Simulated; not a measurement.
# Cu2P2O6, r2SCAN: a self-consistent calculation at fixed positions

Program: an electronic-structure code (development build), plane waves with its own PAW datasets. The cell is a known structure type with other elements put in, at an estimated volume. It was generated, and needn't be a real material.

## Input

Lengths are in Å, energies in eV and positions fractional. Keys for the starting density, mixing and convergence are left out.

```yaml
crystal:
  lattice:
    - [5.09312709, 0.0, 0.0]
    - [-2.54656355, 4.41077796, 0.0]
    - [-2.54656355, 1.47025595, 5.42441213]
  atoms:
    - { symbol: Cu, position: [0.0, 0.0, 0.0] }
    - { symbol: Cu, position: [0.5, 0.5, 0.5] }
    - { symbol: P, position: [0.25, 0.75, 0.75] }
    - { symbol: P, position: [0.75, 0.25, 0.25] }
    - { symbol: O, position: [0.9701, 0.4701, 0.75] }
    - { symbol: O, position: [0.5299, 0.75, 0.75] }
    - { symbol: O, position: [0.25, 0.0299, 0.75] }
    - { symbol: O, position: [0.0299, 0.5299, 0.25] }
    - { symbol: O, position: [0.4701, 0.25, 0.25] }
    - { symbol: O, position: [0.75, 0.9701, 0.25] }
kpoints:
  mp_grid: { grid: [4, 4, 4], shift: [0.0, 0.0, 0.0] }
magnetization:
  spin_polarized: false
scf:
  occupations: { method: fermi_dirac }
  lower_state_search: "off"
hamiltonian:
  pseudopotentials: { kind: paw }
  xc: r2scan
basis:
  ecutwfc: 500
```

## Result

- Free energy: -18189.6834 eV per cell, -1818.9683 eV per atom (its zero depends on the PAW datasets)
- Energy extrapolated to zero smearing: -18189.6691 eV per cell
- Valence electrons: 84
- k-points at the start of the run: 13
- Spin: not polarised

Electrons near each atom are the smooth valence density's integral over a sphere (radii in Å: Cu 1.40, P 1.39, O 0.95). The spheres may overlap, only waves up to 11 Å⁻¹ are summed, and the values aren't ionic charges.

| Atom | Electrons |
|---|---|
| Cu 1 | 18.13 |
| Cu 2 | 18.13 |
| P 3 | 10.12 |
| P 4 | 10.12 |
| O 5 | 5.98 |
| O 6 | 5.98 |
| O 7 | 5.98 |
| O 8 | 5.98 |
| O 9 | 5.98 |
| O 10 | 5.98 |

Long-wave Fourier components of the smooth valence density, as its integral over the cell times exp(-iG·r), in electrons:

| h k l | d, Å | Re | Im |
|---|---|---|---|
| 0 1 1 | 3.878 | 21.0 | 0.00 |
| 1 0 -1 | 3.878 | 21.0 | 0.00 |
| 1 -1 0 | 3.878 | 21.0 | 0.00 |
| 1 -1 -2 | 2.990 | 38.0 | 0.00 |
| 0 1 -1 | 2.990 | 38.0 | 0.00 |
| 1 0 1 | 2.990 | 38.0 | 0.00 |
| 0 0 2 | 2.712 | 0.02 | 0.00 |
| 1 1 0 | 2.547 | 18.5 | 0.00 |
| 1 -2 -1 | 2.547 | 18.5 | 0.00 |
| 2 -1 -1 | 2.547 | 18.5 | 0.00 |
| 1 1 1 | 2.305 | 16.9 | 0.00 |
| 1 1 -1 | 2.305 | -16.9 | 0.00 |
| 1 -2 0 | 2.305 | 16.9 | 0.00 |
| 1 -2 -2 | 2.305 | -16.9 | 0.00 |

This state isn't known to be the ground state.
